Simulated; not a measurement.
# Te4K4Mn2, a composed functional: a self-consistent calculation at fixed positions

Program: an electronic-structure code (development build), plane waves with its own PAW datasets. The cell is strained, with displaced atoms. It was generated, and needn't be a real material.

## Input

Lengths are in Å, energies in eV and positions fractional. Keys for the starting density, mixing and convergence are left out.

```yaml
crystal:
  lattice:
    - [-0.082145, 0.073275, 6.979147]
    - [7.50048, 0.023113, -0.089376]
    - [3.813111, 7.083094, -3.459074]
  atoms:
    - { symbol: Te, position: [0.924368, 0.286515, 0.806068] }
    - { symbol: Te, position: [0.145754, 0.685446, 0.241315] }
    - { symbol: Te, position: [0.637593, 0.076225, 0.242669] }
    - { symbol: Te, position: [0.340157, 0.912057, 0.739204] }
    - { symbol: K, position: [0.11722, 0.191581, 0.274762] }
    - { symbol: K, position: [0.859195, 0.812478, 0.749228] }
    - { symbol: K, position: [0.385145, 0.44741, 0.751778] }
    - { symbol: K, position: [0.644699, 0.549334, 0.271941] }
    - { symbol: Mn, position: [0.285271, 0.02556, 0.962833] }
    - { symbol: Mn, position: [0.769396, 0.002096, 0.98229] }
kpoints:
  mp_grid: { grid: [3, 3, 3], shift: [0.0, 0.0, 0.5] }
magnetization:
  spin_polarized: false
scf:
  occupations: { method: fermi_dirac }
  lower_state_search: "off"
hamiltonian:
  pseudopotentials: { kind: paw }
  xc: { exchange: { slater: 0.65, rpbe: 0.35 }, correlation: lda }
basis:
  ecutwfc: 420
```

## Result

- Free energy: -41442.7021 eV per cell, -4144.2702 eV per atom (its zero depends on the PAW datasets)
- Energy extrapolated to zero smearing: -41442.4207 eV per cell
- Valence electrons: 130
- k-points at the start of the run: 14
- Spin: not polarised

Electrons near each atom are the smooth valence density's integral over a sphere (radii in Å: Te 1.40, K 1.40, Mn 1.40). The spheres may overlap, only waves up to 11 Å⁻¹ are summed, and the values aren't ionic charges.

| Atom | Electrons |
|---|---|
| Te 1 | 14.20 |
| Te 2 | 14.09 |
| Te 3 | 14.10 |
| Te 4 | 14.15 |
| K 5 | 7.84 |
| K 6 | 7.83 |
| K 7 | 7.84 |
| K 8 | 7.81 |
| Mn 9 | 14.13 |
| Mn 10 | 14.08 |

Long-wave Fourier components of the smooth valence density, as its integral over the cell times exp(-iG·r), in electrons:

| h k l | d, Å | Re | Im |
|---|---|---|---|
| 0 0 1 | 7.107 | 30.6 | 3.95 |
| 0 1 1 | 6.650 | 29.0 | 0.44 |
| 0 1 0 | 6.615 | 34.4 | -2.44 |
| 1 0 0 | 6.316 | 3.12 | -3.99 |
| 1 0 -1 | 6.211 | -3.71 | 0.91 |
| 1 -1 -1 | 5.170 | -2.69 | -2.18 |
| 1 1 0 | 5.048 | 3.40 | -1.53 |
| 1 -1 0 | 4.203 | -17.7 | 5.27 |
| 1 -1 -2 | 4.158 | 20.9 | -4.18 |
| 1 1 1 | 4.154 | 21.6 | -0.46 |
| 1 1 -1 | 4.078 | -24.3 | 1.94 |
| 0 1 2 | 4.017 | 26.8 | -1.15 |
| 0 1 -1 | 3.994 | 19.5 | -11.5 |
| 1 0 1 | 3.959 | 8.46 | 4.69 |

This state isn't known to be the ground state.
